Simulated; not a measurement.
# O, PBE: a self-consistent calculation at fixed positions

Program: an electronic-structure code (development build), plane waves with its own PAW datasets. The system is an isolated atom, molecule or cluster in a periodic box.

## Input

Lengths are in Å, energies in eV and positions fractional. Keys for the starting density, mixing and convergence are left out.

```yaml
crystal:
  lattice:
    - [9.275695, 0.0, 0.0]
    - [0.0, 9.365755, 0.0]
    - [0.0, 0.0, 9.585055]
  atoms:
    - { symbol: O, position: [0.306543, 0.34899, 0.121996] }
kpoints:
  mp_grid: { grid: [1, 1, 1], shift: [0.0, 0.0, 0.0] }
magnetization:
  spin_polarized: false
scf:
  occupations: { method: fermi_dirac }
  lower_state_search: "off"
hamiltonian:
  pseudopotentials: { kind: paw }
  xc: pbe
basis:
  ecutwfc: 420
```

## Result

- Free energy: -560.3392 eV per cell, -560.3392 eV per atom (its zero depends on the PAW datasets)
- Energy extrapolated to zero smearing: -560.1482 eV per cell
- Valence electrons: 6
- k-points at the start of the run: 1
- Spin: not polarised

Electrons near each atom are the smooth valence density's integral over a sphere (radii in Å: O 0.95). The spheres may overlap, only waves up to 11 Å⁻¹ are summed, and the values aren't ionic charges.

| Atom | Electrons |
|---|---|
| O 1 | 5.00 |

Long-wave Fourier components of the smooth valence density, as its integral over the cell times exp(-iG·r), in electrons:

| h k l | d, Å | Re | Im |
|---|---|---|---|
| 0 0 1 | 9.585 | 4.16 | -4.00 |
| 0 1 0 | 9.366 | -3.36 | -4.68 |
| 1 0 0 | 9.276 | -2.00 | -5.40 |
| 0 1 1 | 6.699 | -5.46 | -1.01 |
| 0 1 -1 | 6.699 | 0.80 | -5.49 |
| 1 0 1 | 6.666 | -4.99 | -2.40 |
| 1 0 -1 | 6.666 | 2.22 | -5.08 |
| 1 1 0 | 6.590 | -3.09 | 4.59 |
| 1 -1 0 | 6.590 | 5.34 | 1.46 |
| 1 1 1 | 5.431 | 0.92 | 5.25 |
| 1 1 -1 | 5.431 | -5.21 | 1.12 |
| 1 -1 1 | 5.431 | 4.68 | -2.56 |
| 1 -1 -1 | 5.431 | 2.73 | 4.58 |
| 0 0 2 | 4.793 | 0.20 | -5.16 |

This state isn't known to be the ground state.
